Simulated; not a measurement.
# Au6Yb2, r2SCAN: a self-consistent calculation at fixed positions

Program: an electronic-structure code (development build), plane waves with its own PAW datasets. The cell is a known structure type with other elements put in, at an estimated volume. It was generated, and needn't be a real material.

## Input

Lengths are in Å, energies in eV and positions fractional. Keys for the starting density, mixing and convergence are left out.

```yaml
crystal:
  lattice:
    - [6.069582, 0.0, 0.0]
    - [0.0, 5.101268, 0.0]
    - [0.0, 0.0, 4.962362]
  atoms:
    - { symbol: Au, position: [0.0, 0.5, 0.345] }
    - { symbol: Au, position: [0.5, 0.0, 0.655] }
    - { symbol: Au, position: [0.25, 0.0, 0.155] }
    - { symbol: Au, position: [0.75, 0.0, 0.155] }
    - { symbol: Au, position: [0.75, 0.5, 0.845] }
    - { symbol: Au, position: [0.25, 0.5, 0.845] }
    - { symbol: Yb, position: [0.0, 0.0, 0.655] }
    - { symbol: Yb, position: [0.5, 0.5, 0.345] }
kpoints:
  mp_grid: { grid: [3, 4, 4], shift: [0.0, 0.5, 0.0] }
magnetization:
  spin_polarized: false
scf:
  occupations: { method: fermi_dirac, width: 0.034 }
  lower_state_search: standard
hamiltonian:
  pseudopotentials: { kind: paw }
  xc: r2scan
basis:
  ecutwfc: 500
```

## Result

- Free energy: -106597.9428 eV per cell, -13324.7429 eV per atom (its zero depends on the PAW datasets)
- Energy extrapolated to zero smearing: -106597.9289 eV per cell
- Valence electrons: 162
- k-points at the start of the run: 12
- Spin: not polarised

Electrons near each atom are the smooth valence density's integral over a sphere (radii in Å: Au 1.40, Yb 1.40). The spheres may overlap, only waves up to 11 Å⁻¹ are summed, and the values aren't ionic charges.

| Atom | Electrons |
|---|---|
| Au 1 | 17.91 |
| Au 2 | 17.91 |
| Au 3 | 17.92 |
| Au 4 | 17.92 |
| Au 5 | 17.92 |
| Au 6 | 17.92 |
| Yb 7 | 22.14 |
| Yb 8 | 22.14 |

Long-wave Fourier components of the smooth valence density, as its integral over the cell times exp(-iG·r), in electrons:

| h k l | d, Å | Re | Im |
|---|---|---|---|
| 0 0 1 | 4.962 | -5.22 | 0.00 |
| 1 1 0 | 3.905 | 9.22 | 0.00 |
| 1 -1 0 | 3.905 | 9.22 | 0.00 |
| 1 0 1 | 3.842 | 0.00 | 7.58 |
| 1 0 -1 | 3.842 | 0.00 | -7.58 |
| 0 1 1 | 3.557 | 0.00 | 7.52 |
| 0 1 -1 | 3.557 | 0.00 | -7.52 |
| 1 1 1 | 3.069 | -5.19 | 0.00 |
| 1 1 -1 | 3.069 | -5.19 | 0.00 |
| 1 -1 1 | 3.069 | -5.19 | 0.00 |
| 1 -1 -1 | 3.069 | -5.19 | 0.00 |
| 2 0 0 | 3.035 | 9.40 | 0.00 |
| 2 0 1 | 2.589 | -50.9 | 0.00 |
| 2 0 -1 | 2.589 | -50.9 | 0.00 |

This state isn't known to be the ground state.
